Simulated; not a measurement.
# K4Ge2As4, a composed functional: a self-consistent calculation at fixed positions

Program: an electronic-structure code (development build), plane waves with its own PAW datasets. The cell matches entry 1008520 of the Crystallography Open Database, at 1.022 times its volume per atom.

## Input

Lengths are in Å, energies in eV and positions fractional. Keys for the starting density, mixing and convergence are left out.

```yaml
crystal:
  lattice:
    - [0.0, 0.0, 6.595691]
    - [6.694404, -3.539593, 3.297845]
    - [6.694404, 3.539593, -3.297845]
  atoms:
    - { symbol: K, position: [0.337, 0.0186, 0.6926] }
    - { symbol: K, position: [0.663, 0.9814, 0.3074] }
    - { symbol: K, position: [0.163, 0.6926, 0.0186] }
    - { symbol: K, position: [0.837, 0.3074, 0.9814] }
    - { symbol: Ge, position: [0.25, 0.5, 0.5] }
    - { symbol: Ge, position: [0.75, 0.5, 0.5] }
    - { symbol: As, position: [0.3269, 0.7761, 0.4299] }
    - { symbol: As, position: [0.6731, 0.2239, 0.5701] }
    - { symbol: As, position: [0.1731, 0.4299, 0.7761] }
    - { symbol: As, position: [0.8269, 0.5701, 0.2239] }
kpoints:
  mp_grid: { grid: [2, 2, 2], shift: [0, 0, 0] }
magnetization:
  spin_polarized: false
scf:
  occupations: { method: fermi_dirac }
hamiltonian:
  pseudopotentials: { kind: paw }
  xc:
    exchange: hjs_pbesol
    correlation: pbesol
    exx: { coeff: 0.187, omega: 0.27 }
basis:
  ecutwfc: 420
```

## Result

The hybrid ran on the mesh above. Its free energy and density were then corrected to a 4×3×3 mesh, by adding the change that a PBEsol run showed between the two meshes.

- Free energy: -33907.7112 eV per cell, -3390.7711 eV per atom (its zero depends on the PAW datasets)
- Valence electrons: 124
- k-points at the start of the run: 5
- Spin: not polarised

Electrons near each atom are the smooth valence density's integral over a sphere (radii in Å: K 1.40, Ge 1.40, As 1.40). The spheres may overlap, only waves up to 11 Å⁻¹ are summed, and the values aren't ionic charges.

| Atom | Electrons |
|---|---|
| K 1 | 7.81 |
| K 2 | 7.81 |
| K 3 | 7.81 |
| K 4 | 7.81 |
| Ge 5 | 13.03 |
| Ge 6 | 13.03 |
| As 7 | 14.09 |
| As 8 | 14.09 |
| As 9 | 14.09 |
| As 10 | 14.09 |

Long-wave Fourier components of the smooth valence density, as its integral over the cell times exp(-iG·r), in electrons:

| h k l | d, Å | Re | Im |
|---|---|---|---|
| 0 1 1 | 6.694 | 33.2 | 0.00 |
| 0 0 1 | 6.258 | -35.7 | 0.00 |
| 0 1 0 | 6.258 | -35.7 | 0.00 |
| 1 0 -2 | 3.915 | -19.7 | 0.00 |
| 1 2 0 | 3.915 | 19.7 | 0.00 |
| 1 1 1 | 3.915 | -19.7 | 0.00 |
| 1 -1 -1 | 3.915 | 19.7 | 0.00 |
| 0 1 2 | 3.775 | -24.8 | 0.00 |
| 0 2 1 | 3.775 | -24.8 | 0.00 |
| 0 1 -1 | 3.540 | -14.8 | 0.00 |
| 0 2 2 | 3.347 | -35.7 | 0.00 |
| 2 1 -1 | 3.298 | 45.1 | 0.00 |
| 0 0 2 | 3.129 | 15.3 | 0.00 |
| 0 2 0 | 3.129 | 15.3 | 0.00 |

This state isn't known to be the ground state.
